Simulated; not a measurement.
# LuCu5, r2SCAN: a self-consistent calculation at fixed positions

Program: an electronic-structure code (development build), plane waves with its own PAW datasets. The cell is strained, with displaced atoms. It was generated, and needn't be a real material.

## Input

Lengths are in Å, energies in eV and positions fractional. Keys for the starting density, mixing and convergence are left out.

```yaml
crystal:
  lattice:
    - [-0.074721, 3.533021, 3.478467]
    - [3.415401, 0.001165, 3.402581]
    - [3.469715, 3.511448, -0.053148]
  atoms:
    - { symbol: Lu, position: [0.999742, 0.007797, 0.002288] }
    - { symbol: Cu, position: [0.638348, 0.613893, 0.623918] }
    - { symbol: Cu, position: [0.123489, 0.629083, 0.624186] }
    - { symbol: Cu, position: [0.617571, 0.618133, 0.127944] }
    - { symbol: Cu, position: [0.638591, 0.108418, 0.629169] }
    - { symbol: Cu, position: [0.252459, 0.245579, 0.241797] }
kpoints:
  mp_grid: { grid: [5, 5, 5], shift: [0.0, 0.0, 0.0] }
magnetization:
  spin_polarized: false
scf:
  occupations: { method: gaussian, width: 0.0189 }
  lower_state_search: "off"
hamiltonian:
  pseudopotentials: { kind: paw }
  xc: r2scan
basis:
  ecutwfc: 500
```

## Result

- Free energy: -47900.7446 eV per cell, -7983.4574 eV per atom (its zero depends on the PAW datasets)
- Energy extrapolated to zero smearing: -47900.7440 eV per cell
- Valence electrons: 120
- k-points at the start of the run: 63
- Spin: not polarised

Electrons near each atom are the smooth valence density's integral over a sphere (radii in Å: Lu 1.40, Cu 1.40). The spheres may overlap, only waves up to 11 Å⁻¹ are summed, and the values aren't ionic charges.

| Atom | Electrons |
|---|---|
| Lu 1 | 22.80 |
| Cu 2 | 18.84 |
| Cu 3 | 18.80 |
| Cu 4 | 18.82 |
| Cu 5 | 18.85 |
| Cu 6 | 18.27 |

Long-wave Fourier components of the smooth valence density, as the integral over the cell of the density times exp(-iG·r), in electrons:

| h k l | d, Å | Re | Im |
|---|---|---|---|
| 1 0 0 | 4.096 | -1.78 | 8.24 |
| 0 0 1 | 4.062 | -2.37 | 6.43 |
| 1 1 1 | 3.979 | -3.55 | -8.63 |
| 0 1 0 | 3.977 | -2.60 | 5.96 |
| 1 0 1 | 3.522 | -0.51 | -0.66 |
| 0 1 1 | 3.478 | 2.33 | -2.42 |
| 1 1 0 | 3.465 | 4.15 | -1.01 |
| 1 0 -1 | 2.502 | 28.4 | -3.55 |
| 1 -1 0 | 2.482 | 28.4 | 0.24 |
| 2 1 1 | 2.478 | 28.2 | 1.29 |
| 1 1 2 | 2.468 | 28.1 | -0.83 |
| 0 1 -1 | 2.462 | 28.3 | -2.92 |
| 1 2 1 | 2.410 | 27.6 | -1.49 |
| 2 0 1 | 2.132 | 33.2 | 24.9 |

This state isn't known to be the ground state.
